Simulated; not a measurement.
# Sc10Pb6, r2SCAN: a self-consistent calculation at fixed positions

Program: an electronic-structure code (development build), plane waves with its own PAW datasets. The cell is a slab in vacuum. It was generated, and needn't be a real material.

## Input

Lengths are in Å, energies in eV and positions fractional. Keys for the starting density, mixing and convergence are left out.

```yaml
crystal:
  lattice:
    - [6.254794, 0.0, 0.0]
    - [-0.037108, 8.573373, 0.0]
    - [0.0, 0.0, 22.66574401]
  atoms:
    - { symbol: Sc, position: [0.006609, 0.570144, 0.40626765] }
    - { symbol: Sc, position: [0.513838, 0.062278, 0.51010969] }
    - { symbol: Sc, position: [0.00759, 0.053252, 0.51755982] }
    - { symbol: Sc, position: [0.514542, 0.55512, 0.40671132] }
    - { symbol: Pb, position: [0.747733, 0.76339, 0.49481537] }
    - { symbol: Pb, position: [0.249482, 0.370223, 0.496669] }
    - { symbol: Pb, position: [0.746487, 0.173743, 0.62354404] }
    - { symbol: Pb, position: [0.270164, 0.859173, 0.42311865] }
    - { symbol: Pb, position: [0.761314, 0.244856, 0.42677838] }
    - { symbol: Pb, position: [0.254855, 0.961574, 0.62219487] }
    - { symbol: Sc, position: [0.740383, 0.945423, 0.37501527] }
    - { symbol: Sc, position: [0.266377, 0.165076, 0.37710505] }
    - { symbol: Sc, position: [0.763429, 0.803587, 0.62281251] }
    - { symbol: Sc, position: [0.262746, 0.683551, 0.54717797] }
    - { symbol: Sc, position: [0.748072, 0.446615, 0.54533343] }
    - { symbol: Sc, position: [0.261106, 0.331408, 0.62498474] }
kpoints:
  mp_grid: { grid: [3, 2, 1], shift: [0.5, 0.0, 0.0] }
magnetization:
  spin_polarized: false
scf:
  occupations: { method: fermi_dirac }
  lower_state_search: "off"
hamiltonian:
  pseudopotentials: { kind: paw }
  xc: r2scan
efield:
  axis: 3
  dipole_correction: true
  amplitude: -0.184
basis:
  ecutwfc: 500
```

## Result

- Free energy: -92931.3702 eV per cell, -5808.2106 eV per atom (its zero depends on the PAW datasets)
- Energy extrapolated to zero smearing: -92931.0510 eV per cell
- Valence electrons: 194
- k-points at the start of the run: 4
- Spin: not polarised

Electrons near each atom are the smooth valence density's integral over a sphere (radii in Å: Sc 1.40, Pb 1.40). The spheres may overlap, only waves up to 11 Å⁻¹ are summed, and the values aren't ionic charges.

| Atom | Electrons |
|---|---|
| Sc 1 | 9.36 |
| Sc 2 | 9.49 |
| Sc 3 | 9.46 |
| Sc 4 | 9.38 |
| Pb 5 | 12.31 |
| Pb 6 | 12.27 |
| Pb 7 | 12.14 |
| Pb 8 | 12.26 |
| Pb 9 | 12.26 |
| Pb 10 | 12.16 |
| Sc 11 | 9.32 |
| Sc 12 | 9.30 |
| Sc 13 | 9.26 |
| Sc 14 | 9.34 |
| Sc 15 | 9.33 |
| Sc 16 | 9.25 |

Long-wave Fourier components of the smooth valence density, as its integral over the cell times exp(-iG·r), in electrons:

| h k l | d, Å | Re | Im |
|---|---|---|---|
| 0 0 1 | 22.666 | -164 | 2.19 |
| 0 0 2 | 11.333 | 89.9 | 0.47 |
| 0 1 0 | 8.573 | 18.8 | -5.86 |
| 0 1 1 | 8.019 | -8.33 | 9.27 |
| 0 1 -1 | 8.019 | -16.5 | -2.40 |
| 0 0 3 | 7.555 | -12.8 | -7.58 |
| 0 1 2 | 6.837 | -7.41 | -6.28 |
| 0 1 -2 | 6.837 | 3.58 | 10.0 |
| 1 0 0 | 6.255 | -3.67 | 0.98 |
| 1 0 1 | 6.029 | 3.38 | 0.23 |
| 1 0 -1 | 6.029 | 2.56 | -2.13 |
| 0 1 3 | 5.668 | 16.9 | 0.07 |
| 0 1 -3 | 5.668 | 10.1 | -11.6 |
| 0 0 4 | 5.666 | -32.2 | 13.3 |

This state isn't known to be the ground state.
